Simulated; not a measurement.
# Ba2Mn2F8, r2SCAN: a self-consistent calculation at fixed positions

Program: an electronic-structure code (development build), plane waves with its own PAW datasets. The cell is a slab in vacuum. It was generated, and needn't be a real material.

## Input

Lengths are in Å, energies in eV and positions fractional. Keys for the starting density, mixing and convergence are left out.

```yaml
crystal:
  lattice:
    - [4.338394, 0.0, 0.0]
    - [2.107726, 7.64303, 0.0]
    - [0.0, 0.0, 16.902771]
  atoms:
    - { symbol: Ba, position: [0.81877, 0.33734, 0.130753] }
    - { symbol: Ba, position: [0.142189, 0.692164, 0.313615] }
    - { symbol: Mn, position: [0.429935, 0.190612, 0.295282] }
    - { symbol: Mn, position: [0.556681, 0.87341, 0.128433] }
    - { symbol: F, position: [0.35224, 0.306103, 0.054443] }
    - { symbol: F, position: [0.749387, 0.666443, 0.233111] }
    - { symbol: F, position: [0.29004, 0.407012, 0.231231] }
    - { symbol: F, position: [0.712708, 0.607047, 0.082012] }
    - { symbol: F, position: [0.421472, 0.085843, 0.186386] }
    - { symbol: F, position: [0.523713, 0.925161, 0.012925] }
    - { symbol: F, position: [0.879333, 0.168806, 0.297545] }
    - { symbol: F, position: [0.09624, 0.851582, 0.12232] }
kpoints:
  mp_grid: { grid: [4, 3, 1], shift: [0.0, 0.0, 0.0] }
magnetization:
  spin_polarized: false
scf:
  occupations: { method: cold, width: 0.0805 }
  lower_state_search: "off"
hamiltonian:
  pseudopotentials: { kind: paw }
  xc: r2scan
basis:
  ecutwfc: 500
```

## Result

- Free energy: -26217.0307 eV per cell, -2184.7526 eV per atom (its zero depends on the PAW datasets)
- Energy extrapolated to zero smearing: -26217.0355 eV per cell
- Valence electrons: 106
- k-points at the start of the run: 7
- Spin: not polarised

Electrons near each atom are the smooth valence density's integral over a sphere (radii in Å: Ba 1.40, Mn 1.40, F 0.96). The spheres may overlap, only waves up to 11 Å⁻¹ are summed, and the values aren't ionic charges.

| Atom | Electrons |
|---|---|
| Ba 1 | 7.43 |
| Ba 2 | 7.36 |
| Mn 3 | 14.39 |
| Mn 4 | 14.19 |
| F 5 | 6.70 |
| F 6 | 6.73 |
| F 7 | 6.74 |
| F 8 | 6.71 |
| F 9 | 6.74 |
| F 10 | 6.56 |
| F 11 | 6.70 |
| F 12 | 6.66 |

Long-wave Fourier components of the smooth valence density, as its integral over the cell times exp(-iG·r), in electrons:

| h k l | d, Å | Re | Im |
|---|---|---|---|
| 0 0 1 | 16.903 | 36.2 | -78.5 |
| 0 0 2 | 8.451 | -26.7 | -31.2 |
| 0 1 0 | 7.643 | 10.2 | -3.67 |
| 0 1 1 | 6.964 | -0.77 | 2.77 |
| 0 1 -1 | 6.964 | 12.0 | 13.8 |
| 0 1 2 | 5.669 | 13.1 | 7.68 |
| 0 1 -2 | 5.669 | -10.9 | 15.0 |
| 0 0 3 | 5.634 | 1.55 | -1.46 |
| 0 1 3 | 4.535 | 13.5 | -14.7 |
| 0 1 -3 | 4.535 | -14.8 | -8.72 |
| 0 0 4 | 4.226 | -0.95 | -23.0 |
| 1 0 0 | 4.182 | -25.1 | -0.55 |
| 1 1 0 | 4.165 | -27.6 | 4.20 |
| 1 0 1 | 4.060 | -17.0 | 20.3 |

This state isn't known to be the ground state.
